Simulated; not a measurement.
# Co10Tb2, r2SCAN: a self-consistent calculation at fixed positions

Program: an electronic-structure code (development build), plane waves with its own PAW datasets. The cell matches entry 1524504 of the Crystallography Open Database, at 1.019 times its volume per atom.

## Input

Lengths are in Å, energies in eV and positions fractional. Keys for the starting density, mixing and convergence are left out.

```yaml
crystal:
  lattice:
    - [2.48920125, 4.31142538, 0.0]
    - [7.46760376, -4.31142538, 0.0]
    - [0.0, 0.0, 4.00727689]
  atoms:
    - { symbol: Co, position: [0.0, 0.3333, 0.0], spin: 3.0 }
    - { symbol: Co, position: [0.5, 0.8333, 0.0], spin: -3.0 }
    - { symbol: Co, position: [0.49995, 0.16665, 0.0], spin: 3.0 }
    - { symbol: Co, position: [0.99995, 0.66665, 0.0], spin: -3.0 }
    - { symbol: Co, position: [0.25, 0.25, 0.5], spin: 3.0 }
    - { symbol: Co, position: [0.75, 0.75, 0.5], spin: -3.0 }
    - { symbol: Co, position: [0.0, 0.5, 0.5], spin: 3.0 }
    - { symbol: Co, position: [0.5, 0.0, 0.5], spin: -3.0 }
    - { symbol: Co, position: [0.25, 0.75, 0.5], spin: 3.0 }
    - { symbol: Co, position: [0.75, 0.25, 0.5], spin: -3.0 }
    - { symbol: Tb, position: [0.0, 0.0, 0.0], spin: 6.0 }
    - { symbol: Tb, position: [0.5, 0.5, 0.0], spin: -6.0 }
kpoints:
  mp_grid: { grid: [4, 2, 5], shift: [0.0, 0.0, 0.5] }
magnetization:
  spin_polarized: true
scf:
  occupations: { method: fermi_dirac }
hamiltonian:
  pseudopotentials: { kind: paw }
  xc: r2scan
basis:
  ecutwfc: 500
```

## Result

- Free energy: -71230.4521 eV per cell, -5935.8710 eV per atom (its zero depends on the PAW datasets)
- Energy extrapolated to zero smearing: -71230.2605 eV per cell
- Valence electrons: 208
- k-points at the start of the run: 18
- Spin: collinear

Electrons near each atom are the smooth valence density's integral over a sphere (radii in Å: Co 1.39, Tb 1.40). The spheres may overlap, only waves up to 11 Å⁻¹ are summed, and the values aren't ionic charges. The spin moments are the program's own, from other spheres that don't overlap.

| Atom | Electrons | Spin moment, μB |
|---|---|---|
| Co 1 | 16.83 | 1.85 |
| Co 2 | 16.83 | 1.85 |
| Co 3 | 16.83 | 1.85 |
| Co 4 | 16.83 | 1.85 |
| Co 5 | 16.89 | 1.89 |
| Co 6 | 16.89 | 1.89 |
| Co 7 | 16.90 | 1.87 |
| Co 8 | 16.90 | 1.87 |
| Co 9 | 16.89 | 1.89 |
| Co 10 | 16.89 | 1.89 |
| Tb 11 | 16.73 | -6.30 |
| Tb 12 | 16.73 | -6.30 |

Long-wave Fourier components of the smooth valence density, as its integral over the cell times exp(-iG·r), in electrons:

| h k l | d, Å | Re | Im |
|---|---|---|---|
| 1 -1 0 | 4.311 | -29.3 | 0.00 |
| 0 2 0 | 4.311 | -29.4 | -0.01 |
| 1 1 0 | 4.311 | -29.3 | -0.01 |
| 0 0 1 | 4.007 | -0.52 | 0.00 |
| 1 -1 1 | 2.935 | 22.6 | 0.00 |
| 1 -1 -1 | 2.935 | 22.6 | 0.00 |
| 0 2 1 | 2.935 | 22.6 | -0.01 |
| 0 2 -1 | 2.935 | 22.6 | -0.01 |
| 1 1 1 | 2.935 | 22.6 | -0.01 |
| 1 1 -1 | 2.935 | 22.6 | -0.01 |
| 1 -3 0 | 2.489 | 41.9 | -0.01 |
| 2 0 0 | 2.489 | 42.0 | 0.01 |
| 1 3 0 | 2.489 | 41.9 | 0.03 |
| 2 -2 0 | 2.156 | 57.0 | 0.00 |

This state isn't known to be the ground state. An open f shell has many self-consistent states, and a run often ends in a higher one.
